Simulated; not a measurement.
# Tm2Cs2Se6Nd2, r2SCAN: a self-consistent calculation at fixed positions

Program: an electronic-structure code (development build), plane waves with its own PAW datasets. The cell is a known structure type with other elements put in, at an estimated volume. It was generated, and needn't be a real material.

## Input

Lengths are in Å, energies in eV and positions fractional. Keys for the starting density, mixing and convergence are left out.

```yaml
crystal:
  lattice:
    - [4.236217, 0.0, 0.0]
    - [2.118109, -8.167414, 0.0]
    - [0.0, 0.0, -11.16652]
  atoms:
    - { symbol: Tm, position: [0.0, 0.0, 0.0] }
    - { symbol: Tm, position: [0.0, 0.0, 0.5] }
    - { symbol: Cs, position: [0.7413, 0.5174, 0.75] }
    - { symbol: Cs, position: [0.2587, 0.4826, 0.25] }
    - { symbol: Se, position: [0.38229, 0.23542, 0.94409] }
    - { symbol: Se, position: [0.61771, 0.76458, 0.44409] }
    - { symbol: Se, position: [0.61771, 0.76458, 0.05591] }
    - { symbol: Se, position: [0.38229, 0.23542, 0.55591] }
    - { symbol: Se, position: [0.05456, 0.89088, 0.75] }
    - { symbol: Se, position: [0.94544, 0.10912, 0.25] }
    - { symbol: Nd, position: [0.45985, 0.0803, 0.75] }
    - { symbol: Nd, position: [0.54015, 0.9197, 0.25] }
kpoints:
  mp_grid: { grid: [5, 3, 2], shift: [0.0, 0.0, 0.0] }
magnetization:
  spin_polarized: false
scf:
  occupations: { method: fermi_dirac }
  lower_state_search: standard
hamiltonian:
  pseudopotentials: { kind: paw }
  xc: r2scan
basis:
  ecutwfc: 500
```

## Result

- Free energy: -84789.1835 eV per cell, -7065.7653 eV per atom (its zero depends on the PAW datasets)
- Energy extrapolated to zero smearing: -84788.5089 eV per cell
- Valence electrons: 188
- k-points at the start of the run: 16
- Spin: not polarised

Electrons near each atom are the smooth valence density's integral over a sphere (radii in Å: Tm 1.40, Cs 1.40, Se 1.40, Nd 1.40). The spheres may overlap, only waves up to 11 Å⁻¹ are summed, and the values aren't ionic charges.

| Atom | Electrons |
|---|---|
| Tm 1 | 20.86 |
| Tm 2 | 20.86 |
| Cs 3 | 6.69 |
| Cs 4 | 6.69 |
| Se 5 | 15.23 |
| Se 6 | 15.23 |
| Se 7 | 15.23 |
| Se 8 | 15.23 |
| Se 9 | 15.33 |
| Se 10 | 15.33 |
| Nd 11 | 11.96 |
| Nd 12 | 11.96 |

Long-wave Fourier components of the smooth valence density, as its integral over the cell times exp(-iG·r), in electrons:

| h k l | d, Å | Re | Im |
|---|---|---|---|
| 0 1 0 | 8.167 | 78.6 | 0.00 |
| 0 1 1 | 6.592 | 11.3 | 0.00 |
| 0 1 -1 | 6.592 | -11.3 | 0.00 |
| 0 0 2 | 5.583 | 21.2 | 0.00 |
| 0 1 2 | 4.609 | 14.4 | 0.00 |
| 0 1 -2 | 4.609 | 14.4 | 0.00 |
| 1 0 0 | 4.101 | 4.55 | 0.00 |
| 1 1 0 | 4.101 | 4.57 | 0.00 |
| 0 2 0 | 4.084 | 9.58 | 0.00 |
| 1 0 1 | 3.849 | 15.5 | 0.00 |
| 1 0 -1 | 3.849 | -15.5 | 0.00 |
| 1 1 1 | 3.849 | -15.5 | 0.00 |
| 1 1 -1 | 3.849 | 15.5 | 0.00 |
| 0 2 1 | 3.835 | -5.06 | 0.00 |

This state isn't known to be the ground state.
